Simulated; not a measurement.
# Ta4Sr2, r2SCAN: a self-consistent calculation at fixed positions

Program: an electronic-structure code (development build), plane waves with its own PAW datasets. The cell is disordered. It was generated, and needn't be a real material.

## Input

Lengths are in Å, energies in eV and positions fractional. Keys for the starting density, mixing and convergence are left out.

```yaml
crystal:
  lattice:
    - [4.767465, -1.878939, 0.509392]
    - [-0.343719, 5.501812, 0.568788]
    - [-0.234348, -0.379259, 5.345767]
  atoms:
    - { symbol: Ta, position: [0.652483, 0.982798, 0.324534] }
    - { symbol: Ta, position: [0.295995, 0.124558, 0.046984] }
    - { symbol: Ta, position: [0.087252, 0.899259, 0.5366] }
    - { symbol: Ta, position: [0.130946, 0.465542, 0.320439] }
    - { symbol: Sr, position: [0.573713, 0.403391, 0.559785] }
    - { symbol: Sr, position: [0.794036, 0.633765, 0.022939] }
kpoints:
  mp_grid: { grid: [4, 4, 4], shift: [0.5, 0.5, 0.5] }
magnetization:
  spin_polarized: false
scf:
  occupations: { method: fermi_dirac }
  lower_state_search: "off"
hamiltonian:
  pseudopotentials: { kind: paw }
  xc: r2scan
basis:
  ecutwfc: 500
```

## Result

- Free energy: -46875.9401 eV per cell, -7812.6567 eV per atom (its zero depends on the PAW datasets)
- Energy extrapolated to zero smearing: -46875.8190 eV per cell
- Valence electrons: 72
- k-points at the start of the run: 32
- Spin: not polarised

Electrons near each atom are the smooth valence density's integral over a sphere (radii in Å: Ta 1.40, Sr 1.40). The spheres may overlap, only waves up to 11 Å⁻¹ are summed, and the values aren't ionic charges.

| Atom | Electrons |
|---|---|
| Ta 1 | 11.33 |
| Ta 2 | 11.29 |
| Ta 3 | 11.37 |
| Ta 4 | 11.33 |
| Sr 5 | 8.59 |
| Sr 6 | 8.53 |

Long-wave Fourier components of the smooth valence density, as its integral over the cell times exp(-iG·r), in electrons:

| h k l | d, Å | Re | Im |
|---|---|---|---|
| 0 0 1 | 5.330 | -8.85 | -17.6 |
| 0 1 0 | 5.041 | 4.54 | -0.97 |
| 1 0 0 | 4.671 | 2.17 | -3.66 |
| 1 -1 0 | 4.472 | 5.52 | -12.2 |
| 0 1 1 | 3.810 | -2.36 | -3.98 |
| 1 0 1 | 3.717 | -3.81 | -1.35 |
| 0 1 -1 | 3.531 | 1.16 | -1.06 |
| 1 -1 1 | 3.487 | 17.0 | 1.42 |
| 1 -1 -1 | 3.367 | -7.77 | -11.9 |
| 1 0 -1 | 3.339 | -1.81 | -0.05 |
| 1 1 0 | 2.882 | -7.90 | 4.28 |
| 1 -2 0 | 2.743 | 0.00 | -2.81 |
| 0 0 2 | 2.665 | 9.29 | -0.35 |
| 1 1 1 | 2.661 | -8.21 | 3.53 |

This state isn't known to be the ground state.
